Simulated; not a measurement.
# Li4S8Ga4, PBE: a self-consistent calculation at fixed positions

Program: an electronic-structure code (development build), plane waves with its own PAW datasets. The cell is a known structure type with other elements put in, at an estimated volume. It was generated, and needn't be a real material.

## Input

Lengths are in Å, energies in eV and positions fractional. Keys for the starting density, mixing and convergence are left out.

```yaml
crystal:
  lattice:
    - [6.461147, 0.0, 0.0]
    - [0.0, 7.789881, 0.0]
    - [0.0, 0.0, 6.180269]
  atoms:
    - { symbol: Li, position: [0.41, 0.878, 0.118] }
    - { symbol: Li, position: [0.59, 0.122, 0.618] }
    - { symbol: Li, position: [0.09, 0.378, 0.618] }
    - { symbol: Li, position: [0.91, 0.622, 0.118] }
    - { symbol: S, position: [0.9064, 0.6348, 0.5064] }
    - { symbol: S, position: [0.0936, 0.3652, 0.0064] }
    - { symbol: S, position: [0.5936, 0.1348, 0.0064] }
    - { symbol: S, position: [0.4064, 0.8652, 0.5064] }
    - { symbol: S, position: [0.0661, 0.8814, 0.9907] }
    - { symbol: S, position: [0.9339, 0.1186, 0.4907] }
    - { symbol: S, position: [0.4339, 0.3814, 0.4907] }
    - { symbol: S, position: [0.5661, 0.6186, 0.9907] }
    - { symbol: Ga, position: [0.073, 0.8741, 0.6229] }
    - { symbol: Ga, position: [0.927, 0.1259, 0.1229] }
    - { symbol: Ga, position: [0.427, 0.3741, 0.1229] }
    - { symbol: Ga, position: [0.573, 0.6259, 0.6229] }
kpoints:
  mp_grid: { grid: [3, 3, 3], shift: [0.0, 0.5, 0.5] }
magnetization:
  spin_polarized: false
scf:
  occupations: { method: methfessel_paxton, width: 0.1404 }
  lower_state_search: "off"
hamiltonian:
  pseudopotentials: { kind: paw }
  xc: pbe
basis:
  ecutwfc: 420
```

## Result

- Free energy: -23183.7794 eV per cell, -1448.9862 eV per atom (its zero depends on the PAW datasets)
- Energy extrapolated to zero smearing: -23183.7794 eV per cell
- Valence electrons: 112
- k-points at the start of the run: 8
- Spin: not polarised

Electrons near each atom are the smooth valence density's integral over a sphere (radii in Å: Li 1.40, S 1.32, Ga 1.40). The spheres may overlap, only waves up to 11 Å⁻¹ are summed, and the values aren't ionic charges.

| Atom | Electrons |
|---|---|
| Li 1 | 2.98 |
| Li 2 | 2.98 |
| Li 3 | 2.98 |
| Li 4 | 2.98 |
| S 5 | 5.44 |
| S 6 | 5.44 |
| S 7 | 5.44 |
| S 8 | 5.44 |
| S 9 | 5.46 |
| S 10 | 5.46 |
| S 11 | 5.46 |
| S 12 | 5.46 |
| Ga 13 | 12.41 |
| Ga 14 | 12.41 |
| Ga 15 | 12.41 |
| Ga 16 | 12.41 |

Long-wave Fourier components of the smooth valence density, as its integral over the cell times exp(-iG·r), in electrons:

| h k l | d, Å | Re | Im |
|---|---|---|---|
| 1 1 0 | 4.973 | 24.2 | 0.00 |
| 1 -1 0 | 4.973 | 24.2 | 0.00 |
| 0 1 1 | 4.842 | -18.5 | -18.7 |
| 0 1 -1 | 4.842 | 18.5 | -18.7 |
| 0 2 0 | 3.895 | -0.79 | 0.00 |
| 1 1 1 | 3.874 | 7.12 | 7.61 |
| 1 1 -1 | 3.874 | -7.12 | 7.61 |
| 1 -1 1 | 3.874 | 7.12 | 7.61 |
| 1 -1 -1 | 3.874 | -7.12 | 7.61 |
| 1 2 0 | 3.336 | 33.1 | 0.00 |
| 1 -2 0 | 3.336 | -33.1 | 0.00 |
| 2 0 0 | 3.231 | 38.7 | 0.00 |
| 0 0 2 | 3.090 | 24.1 | -43.7 |
| 2 1 0 | 2.984 | 13.3 | 0.00 |

This state isn't known to be the ground state.
